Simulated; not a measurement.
# BeTe, PBEsol: a self-consistent calculation at fixed positions

Program: an electronic-structure code (development build), plane waves with its own PAW datasets. The cell is strained, with displaced atoms. It was generated, and needn't be a real material.

## Input

Lengths are in Å, energies in eV and positions fractional. Keys for the starting density, mixing and convergence are left out.

```yaml
crystal:
  lattice:
    - [-0.02916, 2.772459, 2.633612]
    - [2.773404, 0.014731, 2.589721]
    - [2.871307, 2.826472, -0.083173]
  atoms:
    - { symbol: Be, position: [0.046981, 0.999438, 0.982651] }
    - { symbol: Te, position: [0.260077, 0.232817, 0.250313] }
kpoints:
  mp_grid: { grid: [6, 6, 6], shift: [0.0, 0.0, 0.0] }
magnetization:
  spin_polarized: false
scf:
  occupations: { method: fermi_dirac }
  lower_state_search: "off"
hamiltonian:
  pseudopotentials: { kind: paw }
  xc: pbesol
basis:
  ecutwfc: 420
```

## Result

- Free energy: -6992.4112 eV per cell, -3496.2056 eV per atom (its zero depends on the PAW datasets)
- Energy extrapolated to zero smearing: -6992.4111 eV per cell
- Valence electrons: 18
- k-points at the start of the run: 112
- Spin: not polarised

Electrons near each atom are the smooth valence density's integral over a sphere (radii in Å: Be 1.31, Te 1.40). The spheres may overlap, only waves up to 11 Å⁻¹ are summed, and the values aren't ionic charges.

| Atom | Electrons |
|---|---|
| Be 1 | 2.07 |
| Te 2 | 14.35 |

Long-wave Fourier components of the smooth valence density, as its integral over the cell times exp(-iG·r), in electrons:

| h k l | d, Å | Re | Im |
|---|---|---|---|
| 0 0 1 | 3.274 | 0.69 | -10.1 |
| 1 0 0 | 3.192 | 0.01 | -10.1 |
| 1 1 1 | 3.143 | 0.21 | 9.68 |
| 0 1 0 | 3.124 | 1.68 | -9.67 |
| 0 1 1 | 2.834 | -8.44 | -0.90 |
| 1 0 1 | 2.791 | -8.37 | 0.47 |
| 1 1 0 | 2.651 | -8.00 | -0.48 |
| 1 1 2 | 2.013 | 6.01 | 0.22 |
| 1 0 -1 | 1.982 | 5.94 | -0.38 |
| 1 -1 0 | 1.965 | 5.79 | -1.02 |
| 0 1 -1 | 1.935 | 5.69 | 0.64 |
| 2 1 1 | 1.909 | 5.59 | -0.14 |
| 1 2 1 | 1.893 | 5.44 | 0.82 |
| 0 1 2 | 1.732 | -0.59 | 4.75 |

This state isn't known to be the ground state.
